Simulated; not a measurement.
# Ta2S6Ag2, r2SCAN: a self-consistent calculation at fixed positions

Program: an electronic-structure code (development build), plane waves with its own PAW datasets. The cell is a known structure type with other elements put in, at an estimated volume, with no exact symmetry. It was generated, and needn't be a real material.

## Input

Lengths are in Å, energies in eV and positions fractional. Keys for the starting density, mixing and convergence are left out.

```yaml
crystal:
  lattice:
    - [6.71656589, -0.00096661, -0.00865406]
    - [-3.3591199, 5.74664476, -0.01408644]
    - [-0.00659876, -3.84835452, 5.63419439]
  atoms:
    - { symbol: Ta, position: [0.006459, 0.00274, 0.00323] }
    - { symbol: Ta, position: [0.493332, 0.000132, 0.500287] }
    - { symbol: S, position: [0.798234, 0.494037, 0.743294] }
    - { symbol: S, position: [0.22221, 0.027422, 0.718306] }
    - { symbol: S, position: [0.718235, 0.965413, 0.766039] }
    - { symbol: S, position: [0.727416, 0.926137, 0.244598] }
    - { symbol: S, position: [0.208019, 0.512575, 0.272566] }
    - { symbol: S, position: [0.33034, 0.073476, 0.274513] }
    - { symbol: Ag, position: [0.252834, 0.505082, 0.762665] }
    - { symbol: Ag, position: [0.763125, 0.480601, 0.226752] }
kpoints:
  mp_grid: { grid: [4, 4, 3], shift: [0.5, 0.0, 0.0] }
magnetization:
  spin_polarized: false
scf:
  occupations: { method: cold, width: 0.0872 }
  lower_state_search: "off"
hamiltonian:
  pseudopotentials: { kind: paw }
  xc: r2scan
basis:
  ecutwfc: 500
```

## Result

- Free energy: -40535.9049 eV per cell, -4053.5905 eV per atom (its zero depends on the PAW datasets)
- Energy extrapolated to zero smearing: -40535.9062 eV per cell
- Valence electrons: 100
- k-points at the start of the run: 24
- Spin: not polarised

Electrons near each atom are the smooth valence density's integral over a sphere (radii in Å: Ta 1.40, S 1.32, Ag 1.40). The spheres may overlap, only waves up to 11 Å⁻¹ are summed, and the values aren't ionic charges.

| Atom | Electrons |
|---|---|
| Ta 1 | 11.09 |
| Ta 2 | 11.42 |
| S 3 | 5.45 |
| S 4 | 5.44 |
| S 5 | 5.42 |
| S 6 | 5.40 |
| S 7 | 5.48 |
| S 8 | 5.49 |
| Ag 9 | 17.71 |
| Ag 10 | 17.73 |

Long-wave Fourier components of the smooth valence density, as its integral over the cell times exp(-iG·r), in electrons:

| h k l | d, Å | Re | Im |
|---|---|---|---|
| 0 0 1 | 5.622 | 1.81 | -0.08 |
| 1 -1 0 | 5.483 | -3.79 | -0.27 |
| 1 0 0 | 5.474 | 0.61 | -0.37 |
| 0 1 -1 | 5.450 | -1.70 | -0.07 |
| 1 0 -1 | 4.790 | -4.83 | 2.51 |
| 1 -1 1 | 4.781 | -5.12 | 3.99 |
| 0 1 0 | 4.735 | -5.20 | -1.20 |
| 0 1 -2 | 3.410 | 36.4 | -0.33 |
| 1 -1 -1 | 3.409 | 35.6 | -2.20 |
| 1 0 1 | 3.401 | 36.1 | 3.25 |
| 2 -1 0 | 3.358 | 34.6 | -3.69 |
| 1 -2 1 | 3.328 | 33.9 | -2.38 |
| 1 1 -1 | 3.327 | 34.6 | -2.81 |
| 1 0 -2 | 2.922 | -6.36 | 0.40 |

This state isn't known to be the ground state.
